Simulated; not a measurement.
# Bi8Ti4, r2SCAN with spin-orbit coupling: a self-consistent calculation at fixed positions

Program: an electronic-structure code (development build), plane waves with its own PAW datasets. The cell is strained, with displaced atoms. It was generated, and needn't be a real material.

## Input

Lengths are in Å, energies in eV and positions fractional. Keys for the starting density, mixing and convergence are left out.

```yaml
crystal:
  lattice:
    - [-5.936112, -0.056072, -0.038467]
    - [3.033067, 0.36721, 9.757445]
    - [3.018218, 5.39881, 0.198767]
  atoms:
    - { symbol: Bi, position: [0.044196, 0.098203, 0.242947] }
    - { symbol: Bi, position: [0.199706, 0.407109, 0.254427] }
    - { symbol: Bi, position: [0.959689, 0.913419, 0.750777] }
    - { symbol: Bi, position: [0.78839, 0.591971, 0.740073] }
    - { symbol: Bi, position: [0.471488, 0.256169, 0.914514] }
    - { symbol: Bi, position: [0.786386, 0.25056, 0.571366] }
    - { symbol: Bi, position: [0.542926, 0.748906, 0.086776] }
    - { symbol: Bi, position: [0.224206, 0.75334, 0.419869] }
    - { symbol: Ti, position: [0.498293, 0.999992, 0.238671] }
    - { symbol: Ti, position: [0.757322, 0.507103, 0.242915] }
    - { symbol: Ti, position: [0.493817, 0.000849, 0.746105] }
    - { symbol: Ti, position: [0.248436, 0.50071, 0.737474] }
kpoints:
  mp_grid: { grid: [4, 2, 4], shift: [0.0, 0.5, 0.0] }
magnetization:
  noncollinear: true
  spin_orbit: true
scf:
  occupations: { method: fermi_dirac, width: 0.1298 }
hamiltonian:
  pseudopotentials: { kind: paw_fr }
  xc: r2scan
basis:
  ecutwfc: 500
```

## Result

- Free energy: -109034.6561 eV per cell, -9086.2213 eV per atom (its zero depends on the PAW datasets)
- Energy extrapolated to zero smearing: -109034.4468 eV per cell
- Valence electrons: 168
- k-points at the start of the run: 16
- Spin: spinor wavefunctions, with every site's spin moment under 0.01 μB

Electrons near each atom are the smooth valence density's integral over a sphere (radii in Å: Bi 1.40, Ti 1.40). The spheres may overlap, only waves up to 11 Å⁻¹ are summed, and the values aren't ionic charges.

| Atom | Electrons |
|---|---|
| Bi 1 | 12.91 |
| Bi 2 | 12.91 |
| Bi 3 | 12.91 |
| Bi 4 | 12.90 |
| Bi 5 | 12.94 |
| Bi 6 | 12.94 |
| Bi 7 | 12.94 |
| Bi 8 | 12.96 |
| Ti 9 | 10.67 |
| Ti 10 | 10.68 |
| Ti 11 | 10.66 |
| Ti 12 | 10.68 |

Long-wave Fourier components of the smooth valence density, as the integral over the cell of the density times exp(-iG·r), in electrons:

| h k l | d, Å | Re | Im |
|---|---|---|---|
| 0 1 0 | 9.721 | -0.39 | -0.41 |
| 0 0 1 | 5.361 | -1.12 | -0.67 |
| 1 -1 -1 | 5.110 | 5.22 | -2.43 |
| 1 0 0 | 5.008 | -8.25 | 0.35 |
| 1 0 -1 | 4.998 | -7.13 | 2.33 |
| 1 -1 0 | 4.954 | -7.67 | 0.53 |
| 0 2 0 | 4.860 | 10.9 | -0.37 |
| 0 1 1 | 4.835 | -0.89 | -0.05 |
| 0 1 -1 | 4.565 | 3.77 | -0.36 |
| 1 -2 -1 | 4.162 | -6.01 | 0.14 |
| 1 1 0 | 4.077 | -4.42 | -2.32 |
| 1 -2 0 | 3.991 | -5.48 | -0.49 |
| 1 1 -1 | 3.986 | 7.09 | -2.15 |
| 0 2 1 | 3.729 | -0.29 | 2.00 |

This state isn't known to be the ground state.
